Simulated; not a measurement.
# Al2Si2O6, PBE0: a self-consistent calculation at fixed positions

Program: an electronic-structure code (development build), plane waves with its own PAW datasets. The cell is a known structure type with other elements put in, at an estimated volume. It was generated, and needn't be a real material.

## Input

Lengths are in Å, energies in eV and positions fractional. Keys for the starting density, mixing and convergence are left out.

```yaml
crystal:
  lattice:
    - [0.0, -2.912349, 4.248927]
    - [2.40445, -1.643284, -4.248927]
    - [3.113474, 1.643284, 4.248927]
  atoms:
    - { symbol: Al, position: [0.6383, 0.3617, 0.0851] }
    - { symbol: Al, position: [0.3617, 0.6383, 0.9149] }
    - { symbol: Si, position: [0.8488, 0.1512, 0.4536] }
    - { symbol: Si, position: [0.1512, 0.8488, 0.5464] }
    - { symbol: O, position: [0.04, 0.557, 0.744] }
    - { symbol: O, position: [0.443, 0.227, 0.744] }
    - { symbol: O, position: [0.773, 0.96, 0.744] }
    - { symbol: O, position: [0.96, 0.443, 0.256] }
    - { symbol: O, position: [0.557, 0.773, 0.256] }
    - { symbol: O, position: [0.227, 0.04, 0.256] }
kpoints:
  mp_grid: { grid: [3, 3, 2], shift: [0, 0, 0] }
magnetization:
  spin_polarized: false
scf:
  occupations: { method: cold, width: 0.1247 }
hamiltonian:
  pseudopotentials: { kind: paw }
  xc: pbe0
basis:
  ecutwfc: 420
```

## Result

The hybrid ran on the mesh above. Its free energy and density were then corrected to a 4×4×4 mesh, by adding the change that a PBE run showed between the two meshes.

- Free energy: -5755.3011 eV per cell, -575.5301 eV per atom (its zero depends on the PAW datasets)
- Valence electrons: 50
- k-points at the start of the run: 10
- Spin: not polarised

Electrons near each atom are the smooth valence density's integral over a sphere (radii in Å: Al 1.40, Si 1.40, O 0.95). The spheres may overlap, only waves up to 11 Å⁻¹ are summed, and the values aren't ionic charges.

| Atom | Electrons |
|---|---|
| Al 1 | 2.25 |
| Al 2 | 2.25 |
| Si 3 | 3.90 |
| Si 4 | 3.90 |
| O 5 | 5.73 |
| O 6 | 5.73 |
| O 7 | 5.73 |
| O 8 | 5.73 |
| O 9 | 5.73 |
| O 10 | 5.73 |

Long-wave Fourier components of the smooth valence density, as its integral over the cell times exp(-iG·r), in electrons:

| h k l | d, Å | Re | Im |
|---|---|---|---|
| 0 0 1 | 4.648 | -2.96 | 0.00 |
| 1 -1 1 | 4.249 | 2.62 | 0.00 |
| 0 1 0 | 4.249 | 2.62 | 0.00 |
| 1 0 0 | 4.249 | 2.62 | 0.00 |
| 0 1 -1 | 3.758 | -5.25 | 0.00 |
| 1 0 1 | 3.758 | -5.25 | 0.00 |
| 1 -1 0 | 3.758 | -5.25 | 0.00 |
| 1 -1 2 | 2.747 | 1.77 | 0.00 |
| 1 0 -1 | 2.747 | 1.78 | 0.00 |
| 0 1 1 | 2.747 | 1.78 | 0.00 |
| 1 -2 1 | 2.576 | -10.0 | 0.00 |
| 2 -1 1 | 2.576 | -10.0 | 0.00 |
| 1 1 0 | 2.576 | -10.0 | 0.00 |
| 0 1 -2 | 2.365 | -1.02 | 0.00 |

This state isn't known to be the ground state.
